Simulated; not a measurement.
# Cl3TeO4F, r2SCAN: a self-consistent calculation at fixed positions

Program: an electronic-structure code (development build), plane waves with its own PAW datasets. The cell is disordered. It was generated, and needn't be a real material.

## Input

Lengths are in Å, energies in eV and positions fractional. Keys for the starting density, mixing and convergence are left out.

```yaml
crystal:
  lattice:
    - [5.40678, -0.444299, -0.848555]
    - [0.046838, 5.202634, 0.698857]
    - [-0.413079, 0.170231, 5.385055]
  atoms:
    - { symbol: Cl, position: [0.754533, 0.266775, 0.305867] }
    - { symbol: Cl, position: [0.90827, 0.657836, 0.945647] }
    - { symbol: Cl, position: [0.23956, 0.26677, 0.117088] }
    - { symbol: Te, position: [0.28876, 0.949708, 0.651829] }
    - { symbol: O, position: [0.166079, 0.478384, 0.475596] }
    - { symbol: O, position: [0.789708, 0.131024, 0.780547] }
    - { symbol: O, position: [0.504838, 0.420751, 0.785546] }
    - { symbol: O, position: [0.490872, 0.878205, 0.176221] }
    - { symbol: F, position: [0.699723, 0.639612, 0.498947] }
kpoints:
  mp_grid: { grid: [4, 4, 4], shift: [0.5, 0.5, 0.0] }
magnetization:
  spin_polarized: false
scf:
  occupations: { method: methfessel_paxton, width: 0.011 }
  lower_state_search: "off"
hamiltonian:
  pseudopotentials: { kind: paw }
  xc: r2scan
basis:
  ecutwfc: 500
```

## Result

- Free energy: -13304.0325 eV per cell, -1478.2258 eV per atom (its zero depends on the PAW datasets)
- Energy extrapolated to zero smearing: -13304.0325 eV per cell
- Valence electrons: 68
- k-points at the start of the run: 32
- Spin: not polarised

Electrons near each atom are the smooth valence density's integral over a sphere (radii in Å: Cl 1.28, Te 1.40, O 0.95, F 0.96). The spheres may overlap, only waves up to 11 Å⁻¹ are summed, and the values aren't ionic charges.

| Atom | Electrons |
|---|---|
| Cl 1 | 5.83 |
| Cl 2 | 5.89 |
| Cl 3 | 5.91 |
| Te 4 | 13.36 |
| O 5 | 5.21 |
| O 6 | 5.17 |
| O 7 | 5.16 |
| O 8 | 5.17 |
| F 9 | 6.49 |

Long-wave Fourier components of the smooth valence density, as its integral over the cell times exp(-iG·r), in electrons:

| h k l | d, Å | Re | Im |
|---|---|---|---|
| 1 0 0 | 5.333 | -6.69 | -2.78 |
| 0 0 1 | 5.200 | -7.17 | 8.20 |
| 0 1 0 | 5.171 | 1.24 | -0.80 |
| 1 0 -1 | 4.217 | -1.74 | 3.78 |
| 0 1 1 | 3.969 | -1.01 | 1.32 |
| 1 -1 0 | 3.822 | -4.21 | -5.98 |
| 1 1 0 | 3.612 | -3.99 | -9.33 |
| 1 -1 -1 | 3.566 | -7.79 | -0.18 |
| 0 1 -1 | 3.424 | 3.38 | -8.36 |
| 1 0 1 | 3.370 | 4.11 | 1.98 |
| 1 1 -1 | 3.034 | -1.64 | -1.53 |
| 1 1 1 | 2.903 | -0.50 | 16.0 |
| 1 -1 1 | 2.750 | 9.95 | 2.57 |
| 2 0 0 | 2.666 | -13.3 | 1.89 |

This state isn't known to be the ground state.
